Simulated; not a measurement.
# MoI2O2, PBE: a self-consistent calculation at fixed positions

Program: an electronic-structure code (development build), plane waves with its own PAW datasets. The cell is a known structure type with other elements put in, at an estimated volume. It was generated, and needn't be a real material.

## Input

Lengths are in Å, energies in eV and positions fractional. Keys for the starting density, mixing and convergence are left out.

```yaml
crystal:
  lattice:
    - [0.0, 3.852082, 0.0]
    - [3.697699, 0.0, 0.0]
    - [1.848849, 1.926041, -8.201692]
  atoms:
    - { symbol: Mo, position: [0.0, 0.0, 0.0] }
    - { symbol: I, position: [0.16072, 0.16072, 0.67856] }
    - { symbol: I, position: [0.83928, 0.83928, 0.32144] }
    - { symbol: O, position: [0.5, 0.0, 0.0] }
    - { symbol: O, position: [0.0, 0.5, 0.0] }
kpoints:
  mp_grid: { grid: [5, 5, 3], shift: [0.0, 0.0, 0.5] }
magnetization:
  spin_polarized: false
scf:
  occupations: { method: fermi_dirac }
  lower_state_search: "off"
hamiltonian:
  pseudopotentials: { kind: paw }
  xc: pbe
basis:
  ecutwfc: 420
```

## Result

- Free energy: -21117.2047 eV per cell, -4223.4409 eV per atom (its zero depends on the PAW datasets)
- Energy extrapolated to zero smearing: -21117.1865 eV per cell
- Valence electrons: 60
- k-points at the start of the run: 38
- Spin: not polarised

Electrons near each atom are the smooth valence density's integral over a sphere (radii in Å: Mo 1.40, I 1.40, O 0.95). The spheres may overlap, only waves up to 11 Å⁻¹ are summed, and the values aren't ionic charges.

| Atom | Electrons |
|---|---|
| Mo 1 | 13.57 |
| I 2 | 15.08 |
| I 3 | 15.08 |
| O 4 | 5.71 |
| O 5 | 5.81 |

Long-wave Fourier components of the smooth valence density, as its integral over the cell times exp(-iG·r), in electrons:

| h k l | d, Å | Re | Im |
|---|---|---|---|
| 0 0 1 | 8.202 | 10.6 | 0.00 |
| 0 0 2 | 4.101 | 4.20 | 0.00 |
| 1 0 0 | 3.750 | 21.7 | 0.00 |
| 1 0 1 | 3.750 | 21.7 | 0.00 |
| 0 1 0 | 3.607 | 21.2 | 0.00 |
| 0 1 1 | 3.607 | 21.2 | 0.00 |
| 1 0 2 | 3.149 | -13.0 | 0.00 |
| 1 0 -1 | 3.149 | -13.0 | 0.00 |
| 0 1 2 | 3.063 | -12.8 | 0.00 |
| 0 1 -1 | 3.063 | -12.8 | 0.00 |
| 0 0 3 | 2.734 | 33.2 | 0.00 |
| 1 1 1 | 2.668 | 16.6 | 0.00 |
| 1 -1 0 | 2.668 | 16.6 | 0.00 |
| 1 1 0 | 2.537 | -8.98 | 0.00 |

This state isn't known to be the ground state.
